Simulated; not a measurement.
# In2Sm2Ag4, PBE: a self-consistent calculation at fixed positions

Program: an electronic-structure code (development build), plane waves with its own PAW datasets. The cell matches entry 1509651 of the Crystallography Open Database, at 0.990 times its volume per atom.

## Input

Lengths are in Å, energies in eV and positions fractional. Keys for the starting density, mixing and convergence are left out.

```yaml
crystal:
  lattice:
    - [3.48898542, 3.48898542, 6.97797085]
    - [6.97797085, 3.48898542, 3.48898542]
    - [3.48898542, 6.97797085, 3.48898542]
  atoms:
    - { symbol: In, position: [0.0, 0.0, 0.0] }
    - { symbol: In, position: [0.5, 0.5, 0.5] }
    - { symbol: Sm, position: [0.25, 0.25, 0.25], spin: 5.0 }
    - { symbol: Sm, position: [0.75, 0.75, 0.75], spin: -5.0 }
    - { symbol: Ag, position: [0.125, 0.125, 0.125] }
    - { symbol: Ag, position: [0.625, 0.625, 0.625] }
    - { symbol: Ag, position: [0.375, 0.375, 0.375] }
    - { symbol: Ag, position: [0.875, 0.875, 0.875] }
kpoints:
  mp_grid: { grid: [4, 4, 4], shift: [0.0, 0.0, 0.0] }
magnetization:
  spin_polarized: true
scf:
  occupations: { method: tetrahedron }
hamiltonian:
  pseudopotentials: { kind: paw }
  xc: pbe
basis:
  ecutwfc: 420
```

## Result

- Free energy: -58048.8692 eV per cell, -7256.1086 eV per atom (its zero depends on the PAW datasets)
- Valence electrons: 134
- k-points at the start of the run: 36 (the crystal's symmetry wasn't imposed)
- Spin: collinear
- Total spin moment of the cell: about 0.1 μB

Electrons near each atom are the smooth valence density's integral over a sphere (radii in Å: In 1.40, Sm 1.40, Ag 1.40). The spheres may overlap, only waves up to 11 Å⁻¹ are summed, and the values aren't ionic charges. The spin moments are the program's own, from other spheres that don't overlap.

| Atom | Electrons | Spin moment, μB |
|---|---|---|
| In 1 | 11.49 | 0.01 |
| In 2 | 11.49 | 0.01 |
| Sm 3 | 13.82 | 5.54 |
| Sm 4 | 13.82 | -5.54 |
| Ag 5 | 18.13 | -0.01 |
| Ag 6 | 18.13 | 0.02 |
| Ag 7 | 18.13 | -0.01 |
| Ag 8 | 18.13 | 0.02 |

Long-wave Fourier components of the smooth valence density, as its integral over the cell times exp(-iG·r), in electrons:

| h k l | d, Å | Re | Im |
|---|---|---|---|
| 0 1 1 | 4.029 | -3.27 | 0.00 |
| 1 0 1 | 4.029 | -3.27 | 0.00 |
| 1 1 0 | 4.029 | -3.27 | 0.00 |
| 2 2 2 | 4.029 | -3.28 | 0.00 |
| 1 2 1 | 3.489 | -18.8 | 0.00 |
| 1 1 2 | 3.489 | -18.8 | 0.00 |
| 2 1 1 | 3.489 | -18.8 | 0.00 |
| 0 1 -1 | 2.467 | 69.0 | 0.00 |
| 1 0 -1 | 2.467 | 69.0 | 0.00 |
| 1 -1 0 | 2.467 | 69.0 | 0.00 |
| 2 3 3 | 2.467 | 69.0 | 0.00 |
| 3 2 3 | 2.467 | 69.0 | 0.00 |
| 3 3 2 | 2.467 | 69.0 | 0.00 |
| 0 0 2 | 2.104 | -1.14 | 0.00 |

This state isn't known to be the ground state. An open f shell has many self-consistent states, and a run often ends in a higher one.
